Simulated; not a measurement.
# Cr4Zr6Ge6, LDA: a self-consistent calculation at fixed positions

Program: an electronic-structure code (development build), plane waves with its own PAW datasets. The cell is a known structure type with other elements put in, at an estimated volume. It was generated, and needn't be a real material.

## Input

Lengths are in Å, energies in eV and positions fractional. Keys for the starting density, mixing and convergence are left out.

```yaml
crystal:
  lattice:
    - [7.767314, 0.0, 0.0]
    - [-3.883657, 6.726695, 0.0]
    - [0.0, 0.0, 5.40216]
  atoms:
    - { symbol: Cr, position: [0.3333, 0.6667, 0.0] }
    - { symbol: Cr, position: [0.6666, 0.3333, 0.5] }
    - { symbol: Cr, position: [0.6667, 0.3333, 0.0] }
    - { symbol: Cr, position: [0.3334, 0.6667, 0.5] }
    - { symbol: Zr, position: [0.239, 0.0, 0.25] }
    - { symbol: Zr, position: [0.239, 0.239, 0.75] }
    - { symbol: Zr, position: [0.0, 0.239, 0.25] }
    - { symbol: Zr, position: [0.761, 0.0, 0.75] }
    - { symbol: Zr, position: [0.761, 0.761, 0.25] }
    - { symbol: Zr, position: [0.0, 0.761, 0.75] }
    - { symbol: Ge, position: [0.61, 0.0, 0.25] }
    - { symbol: Ge, position: [0.61, 0.61, 0.75] }
    - { symbol: Ge, position: [0.0, 0.61, 0.25] }
    - { symbol: Ge, position: [0.39, 0.0, 0.75] }
    - { symbol: Ge, position: [0.39, 0.39, 0.25] }
    - { symbol: Ge, position: [0.0, 0.39, 0.75] }
kpoints:
  mp_grid: { grid: [3, 3, 4], shift: [0.0, 0.0, 0.0] }
magnetization:
  spin_polarized: false
scf:
  occupations: { method: methfessel_paxton, width: 0.0497 }
  lower_state_search: "off"
hamiltonian:
  pseudopotentials: { kind: paw }
  xc: lda
basis:
  ecutwfc: 420
```

## Result

- Free energy: -63057.3223 eV per cell, -3941.0826 eV per atom (its zero depends on the PAW datasets)
- Energy extrapolated to zero smearing: -63057.3230 eV per cell
- Valence electrons: 212
- k-points at the start of the run: 14
- Spin: not polarised

Electrons near each atom are the smooth valence density's integral over a sphere (radii in Å: Cr 1.40, Zr 1.40, Ge 1.40). The spheres may overlap, only waves up to 11 Å⁻¹ are summed, and the values aren't ionic charges.

| Atom | Electrons |
|---|---|
| Cr 1 | 13.26 |
| Cr 2 | 13.26 |
| Cr 3 | 13.26 |
| Cr 4 | 13.26 |
| Zr 5 | 10.13 |
| Zr 6 | 10.13 |
| Zr 7 | 10.13 |
| Zr 8 | 10.13 |
| Zr 9 | 10.13 |
| Zr 10 | 10.13 |
| Ge 11 | 13.24 |
| Ge 12 | 13.24 |
| Ge 13 | 13.24 |
| Ge 14 | 13.24 |
| Ge 15 | 13.24 |
| Ge 16 | 13.24 |

Long-wave Fourier components of the smooth valence density, as its integral over the cell times exp(-iG·r), in electrons:

| h k l | d, Å | Re | Im |
|---|---|---|---|
| 0 1 0 | 6.727 | -16.2 | 0.00 |
| 1 0 0 | 6.727 | -16.2 | 0.00 |
| 1 -1 0 | 6.727 | -16.2 | 0.00 |
| 1 1 0 | 3.884 | 0.57 | 0.00 |
| 1 -2 0 | 3.884 | 0.57 | 0.00 |
| 2 -1 0 | 3.884 | 0.57 | 0.00 |
| 0 2 0 | 3.363 | -5.17 | 0.00 |
| 2 0 0 | 3.363 | -5.14 | 0.00 |
| 2 -2 0 | 3.363 | -5.14 | 0.00 |
| 1 1 1 | 3.153 | 21.9 | 0.00 |
| 1 1 -1 | 3.153 | -21.9 | 0.00 |
| 1 -2 1 | 3.153 | 21.9 | 0.00 |
| 1 -2 -1 | 3.153 | -21.9 | 0.00 |
| 2 -1 1 | 3.153 | -21.9 | 0.00 |

This state isn't known to be the ground state.
